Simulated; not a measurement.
# H8K4N4, PBE: a self-consistent calculation at fixed positions

Program: an electronic-structure code (development build), plane waves with its own PAW datasets. The cell is a slab in vacuum. It was generated, and needn't be a real material.

## Input

Lengths are in Å, energies in eV and positions fractional. Keys for the starting density, mixing and convergence are left out.

```yaml
crystal:
  lattice:
    - [4.579528, 0.0, 0.0]
    - [-0.628852, -6.193053, 0.0]
    - [0.0, 0.0, 16.751986]
  atoms:
    - { symbol: H, position: [0.284986, 0.882081, 0.209432] }
    - { symbol: H, position: [0.299987, 0.883337, 0.44048] }
    - { symbol: H, position: [0.701465, 0.112507, 0.094737] }
    - { symbol: H, position: [0.721106, 0.129973, 0.323623] }
    - { symbol: H, position: [0.720769, 0.119448, 0.189686] }
    - { symbol: H, position: [0.711575, 0.128548, 0.418922] }
    - { symbol: H, position: [0.291629, 0.879757, 0.076655] }
    - { symbol: H, position: [0.277567, 0.899816, 0.311017] }
    - { symbol: K, position: [0.245287, 0.295244, 0.026429] }
    - { symbol: K, position: [0.212859, 0.294541, 0.25754] }
    - { symbol: K, position: [0.775335, 0.697056, 0.137037] }
    - { symbol: K, position: [0.759622, 0.710642, 0.370803] }
    - { symbol: "N", position: [0.277123, 0.764327, 0.024012] }
    - { symbol: "N", position: [0.286492, 0.79248, 0.255646] }
    - { symbol: "N", position: [0.706248, 0.225956, 0.144625] }
    - { symbol: "N", position: [0.701183, 0.223157, 0.373289] }
kpoints:
  mp_grid: { grid: [4, 3, 1], shift: [0.5, 0.0, 0.0] }
magnetization:
  spin_polarized: false
scf:
  occupations: { method: fermi_dirac }
  lower_state_search: "off"
hamiltonian:
  pseudopotentials: { kind: paw }
  xc: pbe
basis:
  ecutwfc: 420
```

## Result

- Free energy: -7813.0196 eV per cell, -488.3137 eV per atom (its zero depends on the PAW datasets)
- Energy extrapolated to zero smearing: -7812.8509 eV per cell
- Valence electrons: 64
- k-points at the start of the run: 6
- Spin: not polarised

Electrons near each atom are the smooth valence density's integral over a sphere (radii in Å: H 0.66, K 1.40, N 1.02). The spheres may overlap, only waves up to 11 Å⁻¹ are summed, and the values aren't ionic charges.

| Atom | Electrons |
|---|---|
| H 1 | 1.10 |
| H 2 | 0.52 |
| H 3 | 0.86 |
| H 4 | 0.97 |
| H 5 | 0.99 |
| H 6 | 1.06 |
| H 7 | 0.81 |
| H 8 | 0.78 |
| K 9 | 7.81 |
| K 10 | 7.83 |
| K 11 | 7.84 |
| K 12 | 7.82 |
| N 13 | 4.58 |
| N 14 | 5.11 |
| N 15 | 5.11 |
| N 16 | 5.15 |

Long-wave Fourier components of the smooth valence density, as its integral over the cell times exp(-iG·r), in electrons:

| h k l | d, Å | Re | Im |
|---|---|---|---|
| 0 0 1 | 16.752 | 11.8 | -41.9 |
| 0 0 2 | 8.376 | -4.15 | -2.66 |
| 0 1 0 | 6.193 | -0.18 | 0.08 |
| 0 1 1 | 5.809 | -2.00 | -2.25 |
| 0 1 -1 | 5.809 | -2.50 | -1.66 |
| 0 0 3 | 5.584 | 10.3 | -9.23 |
| 0 1 2 | 4.980 | -1.53 | 1.63 |
| 0 1 -2 | 4.980 | -0.01 | -0.82 |
| 1 0 0 | 4.556 | -2.58 | -0.44 |
| 1 0 1 | 4.396 | 3.70 | -9.30 |
| 1 0 -1 | 4.396 | -3.48 | -11.9 |
| 0 0 4 | 4.188 | -2.36 | -4.79 |
| 0 1 3 | 4.147 | 1.93 | -1.18 |
| 0 1 -3 | 4.147 | -3.96 | -1.78 |

This state isn't known to be the ground state.
